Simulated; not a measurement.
# Be4Si4, PBE: a self-consistent calculation at fixed positions

Program: an electronic-structure code (development build), plane waves with its own PAW datasets. The cell is disordered. It was generated, and needn't be a real material.

## Input

Lengths are in Å, energies in eV and positions fractional. Keys for the starting density, mixing and convergence are left out.

```yaml
crystal:
  lattice:
    - [4.253675, 0.518618, 1.012387]
    - [0.062824, 4.608926, -0.147587]
    - [0.734684, 1.193498, 5.486256]
  atoms:
    - { symbol: Be, position: [0.414127, 0.275511, 0.973541] }
    - { symbol: Be, position: [0.935601, 0.560796, 0.048844] }
    - { symbol: Be, position: [0.966297, 0.079622, 0.966286] }
    - { symbol: Be, position: [0.967978, 0.188636, 0.366894] }
    - { symbol: Si, position: [0.449078, 0.506246, 0.452744] }
    - { symbol: Si, position: [0.842942, 0.556905, 0.660532] }
    - { symbol: Si, position: [0.411992, 0.76124, 0.043862] }
    - { symbol: Si, position: [0.449341, 0.974595, 0.602048] }
kpoints:
  mp_grid: { grid: [5, 4, 4], shift: [0.5, 0.5, 0.0] }
magnetization:
  spin_polarized: false
scf:
  occupations: { method: fermi_dirac }
  lower_state_search: "off"
hamiltonian:
  pseudopotentials: { kind: paw }
  xc: pbe
basis:
  ecutwfc: 420
```

## Result

- Free energy: -2910.2919 eV per cell, -363.7865 eV per atom (its zero depends on the PAW datasets)
- Energy extrapolated to zero smearing: -2910.2439 eV per cell
- Valence electrons: 24
- k-points at the start of the run: 40
- Spin: not polarised

Electrons near each atom are the smooth valence density's integral over a sphere (radii in Å: Be 1.31, Si 1.40). The spheres may overlap, only waves up to 11 Å⁻¹ are summed, and the values aren't ionic charges.

| Atom | Electrons |
|---|---|
| Be 1 | 2.03 |
| Be 2 | 2.06 |
| Be 3 | 1.83 |
| Be 4 | 1.77 |
| Si 5 | 3.56 |
| Si 6 | 3.51 |
| Si 7 | 3.58 |
| Si 8 | 3.51 |

Long-wave Fourier components of the smooth valence density, as its integral over the cell times exp(-iG·r), in electrons:

| h k l | d, Å | Re | Im |
|---|---|---|---|
| 0 0 1 | 5.197 | -0.45 | 1.42 |
| 0 1 0 | 4.527 | -1.83 | 1.18 |
| 1 0 0 | 4.078 | -2.33 | -0.33 |
| 1 0 1 | 3.976 | 0.31 | -1.01 |
| 0 1 1 | 3.693 | 0.38 | 0.90 |
| 1 1 1 | 3.280 | 0.65 | -1.93 |
| 0 1 -1 | 3.189 | 0.94 | 0.20 |
| 1 1 0 | 3.126 | -0.30 | -2.12 |
| 1 -1 0 | 2.942 | -0.51 | 0.09 |
| 1 0 -1 | 2.762 | 1.11 | -0.34 |
| 1 -1 1 | 2.761 | 1.06 | -0.30 |
| 1 0 2 | 2.668 | -0.92 | -0.51 |
| 0 0 2 | 2.598 | 1.88 | -0.79 |
| 1 1 2 | 2.519 | -0.18 | 1.46 |

This state isn't known to be the ground state.
